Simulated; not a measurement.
# O2Fe2Cs2, PBE +U: a self-consistent calculation at fixed positions

Program: an electronic-structure code (development build), plane waves with its own PAW datasets. The cell is a known structure type with other elements put in, then strained and with its atoms displaced. It was generated, and needn't be a real material.

## Input

Lengths are in Å, energies in eV and positions fractional. Keys for the starting density, mixing and convergence are left out.

```yaml
crystal:
  lattice:
    - [5.917539, 0.07641, 0.061139]
    - [2.892462, -4.793801, 0.098344]
    - [-0.052713, 0.067338, -5.058881]
  atoms:
    - { symbol: O, position: [0.871544, 0.246585, 0.760532] }
    - { symbol: O, position: [0.120527, 0.743587, 0.247263] }
    - { symbol: Fe, position: [0.004453, 0.993387, 0.992109], spin: 4.0 }
    - { symbol: Fe, position: [0.992654, 0.005493, 0.503951], spin: -4.0 }
    - { symbol: Cs, position: [0.325528, 0.344889, 0.744738] }
    - { symbol: Cs, position: [0.662094, 0.666566, 0.246676] }
kpoints:
  mp_grid: { grid: [4, 4, 4], shift: [0.0, 0.5, 0.5] }
magnetization:
  spin_polarized: true
scf:
  occupations: { method: fermi_dirac }
hamiltonian:
  pseudopotentials: { kind: paw }
  xc: pbe
  hubbard:
    projectors: all-electron-ortho-atomic
    sites: [{ species: Fe, l: d, u_eff: 3.36 }]
basis:
  ecutwfc: 420
```

## Result

- Free energy: -21434.3241 eV per cell, -3572.3873 eV per atom (its zero depends on the PAW datasets)
- Energy extrapolated to zero smearing: -21434.3237 eV per cell
- Valence electrons: 62
- k-points at the start of the run: 32
- Spin: collinear
- Total spin moment of the cell: about 0.0 μB

Electrons near each atom are the smooth valence density's integral over a sphere (radii in Å: O 0.95, Fe 1.40, Cs 1.40). The spheres may overlap, only waves up to 11 Å⁻¹ are summed, and the values aren't ionic charges. The spin moments are the program's own, from other spheres that don't overlap.

| Atom | Electrons | Spin moment, μB |
|---|---|---|
| O 1 | 5.84 | 0.00 |
| O 2 | 5.75 | 0.00 |
| Fe 3 | 16.54 | 2.38 |
| Fe 4 | 16.54 | -2.38 |
| Cs 5 | 6.72 | 0.00 |
| Cs 6 | 6.72 | 0.00 |

Long-wave Fourier components of the smooth valence density, as its integral over the cell times exp(-iG·r), in electrons:

| h k l | d, Å | Re | Im |
|---|---|---|---|
| 1 0 0 | 5.106 | 30.1 | 0.20 |
| 0 0 1 | 5.057 | 0.37 | 1.01 |
| 1 1 0 | 4.984 | 30.1 | 0.78 |
| 0 1 0 | 4.829 | 21.4 | 0.32 |
| 1 1 -1 | 3.608 | 0.46 | -1.64 |
| 1 0 -1 | 3.600 | 0.16 | -1.57 |
| 1 0 1 | 3.586 | 0.43 | 0.47 |
| 0 1 -1 | 3.542 | -16.5 | -0.12 |
| 1 1 1 | 3.494 | 0.38 | 0.96 |
| 0 1 1 | 3.445 | 16.1 | 1.86 |
| 2 1 0 | 2.958 | 37.1 | 1.45 |
| 1 -1 0 | 2.861 | 21.2 | 0.56 |
| 1 2 0 | 2.796 | 20.7 | -0.35 |
| 2 1 -1 | 2.577 | 0.11 | -1.50 |

This state isn't known to be the ground state.
